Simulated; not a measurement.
# NdO, PBE +U with spin-orbit coupling: a self-consistent calculation at fixed positions

Program: an electronic-structure code (development build), plane waves with its own PAW datasets. The cell is a known structure type with other elements put in, at an estimated volume. It was generated, and needn't be a real material.

## Input

Lengths are in Å, energies in eV and positions fractional. Keys for the starting density, mixing and convergence are left out.

```yaml
crystal:
  lattice:
    - [0.0, 2.59342043, 2.59342043]
    - [2.59342043, 0.0, 2.59342043]
    - [2.59342043, 2.59342043, 0.0]
  atoms:
    - { symbol: Nd, position: [0.0, 0.0, 0.0] }
    - { symbol: O, position: [0.5, 0.5, 0.5] }
kpoints:
  mp_grid: { grid: [6, 6, 6], shift: [0.0, 0.0, 0.0] }
magnetization:
  noncollinear: true
  spin_orbit: true
scf:
  occupations: { method: fermi_dirac, width: 0.0742 }
hamiltonian:
  pseudopotentials: { kind: paw_fr }
  xc: pbe
  hubbard:
    projectors: all-electron-ortho-atomic
    sites: [{ species: Nd, l: f, u_eff: 3.97 }]
basis:
  ecutwfc: 420
```

## Result

- Free energy: -7905.6558 eV per cell, -3952.8279 eV per atom (its zero depends on the PAW datasets)
- Energy extrapolated to zero smearing: -7905.6328 eV per cell
- Valence electrons: 20
- k-points at the start of the run: 112 (the crystal's symmetry wasn't imposed)
- Spin: spinor wavefunctions, with every site's spin moment under 0.01 μB

Electrons near each atom are the smooth valence density's integral over a sphere (radii in Å: Nd 1.40, O 0.95). The spheres may overlap, only waves up to 11 Å⁻¹ are summed, and the values aren't ionic charges.

| Atom | Electrons |
|---|---|
| Nd 1 | 11.63 |
| O 2 | 5.60 |

Eigenvalues of the Hubbard occupation matrices (spin and orbital together):

- Nd 1 4f: 0.01 0.01 0.01 0.01 0.01 0.01 0.01 0.01 0.01 0.01 0.78 0.78 0.97 0.97

Long-wave Fourier components of the smooth valence density, as its integral over the cell times exp(-iG·r), in electrons:

| h k l | d, Å | Re | Im |
|---|---|---|---|
| 0 0 1 | 2.995 | 2.13 | 0.00 |
| 0 1 0 | 2.995 | 2.13 | 0.00 |
| 1 0 0 | 2.995 | 2.13 | 0.00 |
| 1 1 1 | 2.995 | 2.13 | 0.00 |
| 0 1 1 | 2.593 | 9.51 | 0.00 |
| 1 0 1 | 2.593 | 9.51 | 0.00 |
| 1 1 0 | 2.593 | 9.51 | 0.00 |
| 0 1 -1 | 1.834 | 5.15 | 0.00 |
| 1 0 -1 | 1.834 | 5.13 | 0.00 |
| 1 1 2 | 1.834 | 5.13 | 0.00 |
| 1 2 1 | 1.834 | 5.15 | 0.00 |
| 1 -1 0 | 1.834 | 5.15 | 0.00 |
| 2 1 1 | 1.834 | 5.13 | 0.00 |
| 0 1 2 | 1.564 | -0.55 | 0.00 |

A later search on this cell and these settings reached a state 1119 meV per atom lower, so the state above isn't the ground state. An open f shell has many self-consistent states, and a run often ends in a higher one.
